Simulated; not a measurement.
# H2Ba2Sb2, a composed functional: a self-consistent calculation at fixed positions

Program: an electronic-structure code (development build), plane waves with its own PAW datasets. The cell is a known structure type with other elements put in, at an estimated volume. It was generated, and needn't be a real material.

## Input

Lengths are in Å, energies in eV and positions fractional. Keys for the starting density, mixing and convergence are left out.

```yaml
crystal:
  lattice:
    - [4.510491, 0.0, 0.0]
    - [-2.255245, 3.906203, 0.0]
    - [0.0, 0.0, 8.836608]
  atoms:
    - { symbol: H, position: [0.0, 0.0, 0.0] }
    - { symbol: H, position: [0.0, 0.0, 0.5] }
    - { symbol: Ba, position: [0.3333, 0.6667, 0.25] }
    - { symbol: Ba, position: [0.6666, 0.3333, 0.75] }
    - { symbol: Sb, position: [0.3333, 0.6667, 0.75] }
    - { symbol: Sb, position: [0.6666, 0.3333, 0.25] }
kpoints:
  mp_grid: { grid: [5, 5, 2], shift: [0.0, 0.0, 0.5] }
magnetization:
  spin_polarized: false
scf:
  occupations: { method: fermi_dirac }
  lower_state_search: "off"
hamiltonian:
  pseudopotentials: { kind: paw }
  xc: { exchange: { slater: 0.45, b88: 0.55 }, correlation: pbe }
basis:
  ecutwfc: 420
```

## Result

- Free energy: -24542.4450 eV per cell, -4090.4075 eV per atom (its zero depends on the PAW datasets)
- Energy extrapolated to zero smearing: -24542.3983 eV per cell
- Valence electrons: 52
- k-points at the start of the run: 9
- Spin: not polarised

Electrons near each atom are the smooth valence density's integral over a sphere (radii in Å: H 0.66, Ba 1.40, Sb 1.40). The spheres may overlap, only waves up to 11 Å⁻¹ are summed, and the values aren't ionic charges.

| Atom | Electrons |
|---|---|
| H 1 | 0.47 |
| H 2 | 0.47 |
| Ba 3 | 7.78 |
| Ba 4 | 7.78 |
| Sb 5 | 13.53 |
| Sb 6 | 13.53 |

Long-wave Fourier components of the smooth valence density, as its integral over the cell times exp(-iG·r), in electrons:

| h k l | d, Å | Re | Im |
|---|---|---|---|
| 0 0 2 | 4.418 | -32.9 | 0.00 |
| 0 1 0 | 3.906 | -14.1 | 0.00 |
| 1 0 0 | 3.906 | -14.1 | 0.00 |
| 1 -1 0 | 3.906 | -14.1 | 0.00 |
| 0 1 1 | 3.573 | -9.83 | 0.00 |
| 0 1 -1 | 3.573 | 9.83 | 0.00 |
| 1 0 1 | 3.573 | 9.83 | 0.00 |
| 1 0 -1 | 3.573 | -9.83 | 0.00 |
| 1 -1 1 | 3.573 | -9.83 | 0.00 |
| 1 -1 -1 | 3.573 | 9.83 | 0.00 |
| 0 1 2 | 2.926 | 13.3 | 0.00 |
| 0 1 -2 | 2.926 | 13.3 | 0.00 |
| 1 0 2 | 2.926 | 13.3 | 0.00 |
| 1 0 -2 | 2.926 | 13.3 | 0.00 |

This state isn't known to be the ground state.
